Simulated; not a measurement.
# Rb3PbHf2Se6, a composed functional: a self-consistent calculation at fixed positions

Program: an electronic-structure code (development build), plane waves with its own PAW datasets. The cell is a crystal's, with a point defect. It was generated, and needn't be a real material.

## Input

Lengths are in Å, energies in eV and positions fractional. Keys for the starting density, mixing and convergence are left out.

```yaml
crystal:
  lattice:
    - [8.84061, -0.05263, -0.405703]
    - [-0.02505, 4.221168, 0.010175]
    - [-2.014271, 0.036485, 10.82668]
  atoms:
    - { symbol: Rb, position: [0.062115, 0.263966, 0.662718] }
    - { symbol: Rb, position: [0.938478, 0.753829, 0.347806] }
    - { symbol: Pb, position: [0.743693, 0.257846, 0.994325] }
    - { symbol: Rb, position: [0.255587, 0.760589, 0.993635] }
    - { symbol: Hf, position: [0.41505, 0.2497, 0.337365] }
    - { symbol: Hf, position: [0.587552, 0.749313, 0.670663] }
    - { symbol: Se, position: [0.131661, 0.275862, 0.198163] }
    - { symbol: Se, position: [0.865409, 0.751163, 0.819191] }
    - { symbol: Se, position: [0.460936, 0.270322, 0.793254] }
    - { symbol: Se, position: [0.550308, 0.735277, 0.215977] }
    - { symbol: Se, position: [0.707374, 0.228702, 0.520563] }
    - { symbol: Se, position: [0.306985, 0.74415, 0.491336] }
kpoints:
  mp_grid: { grid: [2, 4, 2], shift: [0.5, 0.5, 0.5] }
magnetization:
  spin_polarized: false
scf:
  occupations: { method: fermi_dirac, width: 0.0128 }
  lower_state_search: "off"
hamiltonian:
  pseudopotentials: { kind: paw }
  xc: { exchange: rpbe, correlation: lda }
basis:
  ecutwfc: 420
```

## Result

- Free energy: -86697.4198 eV per cell, -7224.7850 eV per atom (its zero depends on the PAW datasets)
- Energy extrapolated to zero smearing: -86697.4118 eV per cell
- Valence electrons: 189
- k-points at the start of the run: 8
- Spin: not polarised

Electrons near each atom are the smooth valence density's integral over a sphere (radii in Å: Rb 1.40, Pb 1.40, Hf 1.40, Se 1.40). The spheres may overlap, only waves up to 11 Å⁻¹ are summed, and the values aren't ionic charges.

| Atom | Electrons |
|---|---|
| Rb 1 | 7.48 |
| Rb 2 | 7.48 |
| Pb 3 | 11.83 |
| Rb 4 | 7.50 |
| Hf 5 | 23.59 |
| Hf 6 | 23.65 |
| Se 7 | 15.11 |
| Se 8 | 15.09 |
| Se 9 | 15.07 |
| Se 10 | 15.05 |
| Se 11 | 15.06 |
| Se 12 | 15.09 |

Long-wave Fourier components of the smooth valence density, as its integral over the cell times exp(-iG·r), in electrons:

| h k l | d, Å | Re | Im |
|---|---|---|---|
| 0 0 1 | 10.723 | -24.5 | 1.89 |
| 1 0 0 | 8.617 | -46.1 | 6.74 |
| 1 0 -1 | 7.617 | 53.8 | 6.84 |
| 1 0 1 | 6.075 | -9.83 | 4.47 |
| 0 0 2 | 5.361 | -27.5 | 4.26 |
| 1 0 -2 | 5.103 | 6.08 | 4.46 |
| 2 0 -1 | 4.356 | -6.24 | -0.64 |
| 2 0 0 | 4.308 | 10.1 | -0.46 |
| 0 1 0 | 4.221 | -4.17 | -3.41 |
| 1 0 2 | 4.148 | 22.8 | 3.08 |
| 0 1 1 | 3.933 | -24.2 | -1.50 |
| 0 1 -1 | 3.922 | 19.4 | -3.99 |
| 2 0 -2 | 3.808 | -0.74 | 4.49 |
| 1 -1 0 | 3.807 | 12.5 | 3.66 |

This state isn't known to be the ground state.
